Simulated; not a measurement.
# O4Ta4N4, RPBE: a self-consistent calculation at fixed positions

Program: an electronic-structure code (development build), plane waves with its own PAW datasets. The cell is disordered. It was generated, and needn't be a real material.

## Input

Lengths are in Å, energies in eV and positions fractional. Keys for the starting density, mixing and convergence are left out.

```yaml
crystal:
  lattice:
    - [5.390304, -0.316702, -0.577818]
    - [-1.305874, 4.483971, 0.277408]
    - [-0.358629, -0.783535, 5.58533]
  atoms:
    - { symbol: O, position: [0.117698, 0.084061, 0.724719] }
    - { symbol: O, position: [0.536892, 0.113032, 0.728033] }
    - { symbol: O, position: [0.816516, 0.104455, 0.645321] }
    - { symbol: O, position: [0.4936, 0.44358, 0.332555] }
    - { symbol: Ta, position: [0.957396, 0.541492, 0.909731] }
    - { symbol: Ta, position: [0.432035, 0.584469, 0.706525] }
    - { symbol: Ta, position: [0.948175, 0.674614, 0.414509] }
    - { symbol: Ta, position: [0.487949, 0.998071, 0.138088] }
    - { symbol: "N", position: [0.986223, 0.068585, 0.975006] }
    - { symbol: "N", position: [0.122285, 0.252813, 0.268313] }
    - { symbol: "N", position: [0.309937, 0.386544, 0.055098] }
    - { symbol: "N", position: [0.328649, 0.113066, 0.474972] }
kpoints:
  mp_grid: { grid: [4, 4, 3], shift: [0.5, 0.0, 0.0] }
magnetization:
  spin_polarized: false
scf:
  occupations: { method: fermi_dirac }
  lower_state_search: "off"
hamiltonian:
  pseudopotentials: { kind: paw }
  xc: rpbe
basis:
  ecutwfc: 420
```

## Result

- Free energy: -43571.9395 eV per cell, -3630.9950 eV per atom (its zero depends on the PAW datasets)
- Energy extrapolated to zero smearing: -43571.8296 eV per cell
- Valence electrons: 96
- k-points at the start of the run: 24
- Spin: not polarised

Electrons near each atom are the smooth valence density's integral over a sphere (radii in Å: O 0.95, Ta 1.40, N 1.02). The spheres may overlap, only waves up to 11 Å⁻¹ are summed, and the values aren't ionic charges.

| Atom | Electrons |
|---|---|
| O 1 | 5.63 |
| O 2 | 5.65 |
| O 3 | 5.57 |
| O 4 | 5.69 |
| Ta 5 | 11.19 |
| Ta 6 | 11.07 |
| Ta 7 | 11.00 |
| Ta 8 | 10.93 |
| N 9 | 4.77 |
| N 10 | 4.73 |
| N 11 | 4.87 |
| N 12 | 4.84 |

Long-wave Fourier components of the smooth valence density, as its integral over the cell times exp(-iG·r), in electrons:

| h k l | d, Å | Re | Im |
|---|---|---|---|
| 0 0 1 | 5.539 | -0.17 | 6.83 |
| 1 0 0 | 5.014 | -0.48 | -7.15 |
| 0 1 0 | 4.370 | -0.68 | -6.55 |
| 1 0 -1 | 4.130 | 4.84 | -4.15 |
| 1 -1 0 | 4.086 | 1.92 | -3.77 |
| 0 1 -1 | 3.649 | -0.04 | -3.51 |
| 1 0 1 | 3.408 | -1.02 | 1.07 |
| 1 -1 -1 | 3.360 | 0.31 | 6.65 |
| 0 1 1 | 3.247 | 0.58 | -0.83 |
| 1 -1 1 | 3.221 | -13.7 | 5.13 |
| 1 1 0 | 2.835 | -7.16 | 4.66 |
| 0 0 2 | 2.769 | -6.29 | -0.53 |
| 1 1 -1 | 2.738 | -6.99 | -13.1 |
| 1 0 -2 | 2.647 | 12.8 | -12.1 |

This state isn't known to be the ground state.
